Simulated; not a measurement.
# N4P2Li2, a composed functional: a self-consistent calculation at fixed positions

Program: an electronic-structure code (development build), plane waves with its own PAW datasets. The cell is a slab in vacuum. It was generated, and needn't be a real material.

## Input

Lengths are in Å, energies in eV and positions fractional. Keys for the starting density, mixing and convergence are left out.

```yaml
crystal:
  lattice:
    - [4.706562, 0.0, 0.0]
    - [-2.358267, -4.317231, 0.0]
    - [0.0, 0.0, 15.247856]
  atoms:
    - { symbol: "N", position: [0.357627, 0.27072, 0.060516] }
    - { symbol: "N", position: [0.142162, 0.650632, 0.021671] }
    - { symbol: "N", position: [0.18908, 0.567743, 0.191336] }
    - { symbol: "N", position: [0.801742, 0.867184, 0.109543] }
    - { symbol: P, position: [0.026672, 0.901165, 0.032211] }
    - { symbol: P, position: [0.3844, 0.594306, 0.095518] }
    - { symbol: Li, position: [0.71587, 0.291153, 0.16822] }
    - { symbol: Li, position: [0.954732, 0.879599, 0.221409] }
kpoints:
  mp_grid: { grid: [4, 4, 1], shift: [0.0, 0.0, 0.0] }
magnetization:
  spin_polarized: false
scf:
  occupations: { method: fermi_dirac }
  lower_state_search: "off"
hamiltonian:
  pseudopotentials: { kind: paw }
  xc: { exchange: rpbe, correlation: lda }
basis:
  ecutwfc: 420
```

## Result

- Free energy: -3532.7141 eV per cell, -441.5893 eV per atom (its zero depends on the PAW datasets)
- Energy extrapolated to zero smearing: -3532.6920 eV per cell
- Valence electrons: 36
- k-points at the start of the run: 10
- Spin: not polarised

Electrons near each atom are the smooth valence density's integral over a sphere (radii in Å: N 1.02, P 1.39, Li 1.40). The spheres may overlap, only waves up to 11 Å⁻¹ are summed, and the values aren't ionic charges.

| Atom | Electrons |
|---|---|
| N 1 | 5.15 |
| N 2 | 5.23 |
| N 3 | 4.86 |
| N 4 | 5.34 |
| P 5 | 6.80 |
| P 6 | 6.91 |
| Li 7 | 2.75 |
| Li 8 | 2.90 |

Long-wave Fourier components of the smooth valence density, as its integral over the cell times exp(-iG·r), in electrons:

| h k l | d, Å | Re | Im |
|---|---|---|---|
| 0 0 1 | 15.248 | 25.8 | -19.2 |
| 0 0 2 | 7.624 | 6.92 | -21.2 |
| 0 0 3 | 5.083 | -1.93 | -10.7 |
| 0 1 0 | 4.317 | -3.33 | 6.69 |
| 0 1 1 | 4.154 | 1.52 | 6.66 |
| 0 1 -1 | 4.154 | -5.24 | 2.20 |
| 1 -1 0 | 4.135 | 2.45 | 1.05 |
| 1 0 0 | 4.130 | 5.23 | -6.18 |
| 1 -1 1 | 3.990 | 4.95 | -1.49 |
| 1 -1 -1 | 3.990 | 0.34 | 0.79 |
| 1 0 1 | 3.987 | 1.29 | -7.98 |
| 1 0 -1 | 3.987 | 4.40 | -2.43 |
| 0 0 4 | 3.812 | 0.69 | -3.58 |
| 0 1 2 | 3.757 | 3.35 | 2.56 |

This state isn't known to be the ground state.
